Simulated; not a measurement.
# S2Na2Cs2InNd3N, a composed functional: a self-consistent calculation at fixed positions

Program: an electronic-structure code (development build), plane waves with its own PAW datasets. The cell is a stack of two films. It was generated, and needn't be a real material.

## Input

Lengths are in Å, energies in eV and positions fractional. Keys for the starting density, mixing and convergence are left out.

```yaml
crystal:
  lattice:
    - [4.899832, 0.008641, 0.116197]
    - [0.008641, 4.891078, -0.041981]
    - [0.315754, -0.114079, 12.876593]
  atoms:
    - { symbol: S, position: [0.052849, 0.243601, 0.061887] }
    - { symbol: S, position: [0.550253, 0.739108, 0.38875] }
    - { symbol: Na, position: [0.555353, 0.247131, 0.509864] }
    - { symbol: Na, position: [0.053457, 0.742477, 0.508628] }
    - { symbol: Cs, position: [0.059209, 0.238379, 0.307517] }
    - { symbol: Cs, position: [0.55804, 0.754667, 0.137535] }
    - { symbol: In, position: [0.721009, 0.906612, 0.682731] }
    - { symbol: Nd, position: [0.228178, 0.915505, 0.879648] }
    - { symbol: Nd, position: [0.221048, 0.404117, 0.681065] }
    - { symbol: Nd, position: [0.732584, 0.402661, 0.879276] }
    - { symbol: "N", position: [0.207828, 0.40755, 0.873985] }
kpoints:
  mp_grid: { grid: [4, 4, 2], shift: [0.5, 0.5, 0.5] }
magnetization:
  spin_polarized: false
scf:
  occupations: { method: fermi_dirac }
  lower_state_search: "off"
hamiltonian:
  pseudopotentials: { kind: paw }
  xc: { exchange: b88, correlation: lda }
basis:
  ecutwfc: 420
```

## Result

- Free energy: -44704.0517 eV per cell, -4064.0047 eV per atom (its zero depends on the PAW datasets)
- Energy extrapolated to zero smearing: -44703.3091 eV per cell
- Valence electrons: 108
- k-points at the start of the run: 16
- Spin: not polarised

Electrons near each atom are the smooth valence density's integral over a sphere (radii in Å: S 1.32, Na 1.40, Cs 1.40, In 1.40, Nd 1.40, N 1.02). The spheres may overlap, only waves up to 11 Å⁻¹ are summed, and the values aren't ionic charges.

| Atom | Electrons |
|---|---|
| S 1 | 5.34 |
| S 2 | 5.32 |
| Na 3 | 8.36 |
| Na 4 | 8.37 |
| Cs 5 | 6.74 |
| Cs 6 | 6.74 |
| In 7 | 11.59 |
| Nd 8 | 11.65 |
| Nd 9 | 11.66 |
| Nd 10 | 11.66 |
| N 11 | 4.83 |

Long-wave Fourier components of the smooth valence density, as its integral over the cell times exp(-iG·r), in electrons:

| h k l | d, Å | Re | Im |
|---|---|---|---|
| 0 0 1 | 12.864 | -2.05 | 26.3 |
| 0 0 2 | 6.432 | 0.73 | 7.70 |
| 1 0 0 | 4.896 | 1.40 | -3.89 |
| 0 1 0 | 4.891 | -2.61 | -3.04 |
| 1 0 1 | 4.651 | 5.72 | -2.49 |
| 0 1 -1 | 4.598 | -4.19 | -2.17 |
| 0 1 1 | 4.545 | 0.57 | -6.63 |
| 1 0 -1 | 4.504 | 0.73 | -4.83 |
| 0 0 3 | 4.288 | -7.59 | 6.33 |
| 1 0 2 | 3.989 | 4.71 | 2.08 |
| 0 1 -2 | 3.926 | -4.48 | 4.19 |
| 0 1 2 | 3.860 | 2.86 | -3.45 |
| 1 0 -2 | 3.808 | -5.29 | -2.20 |
| 1 1 0 | 3.467 | -4.57 | 1.74 |

This state isn't known to be the ground state.
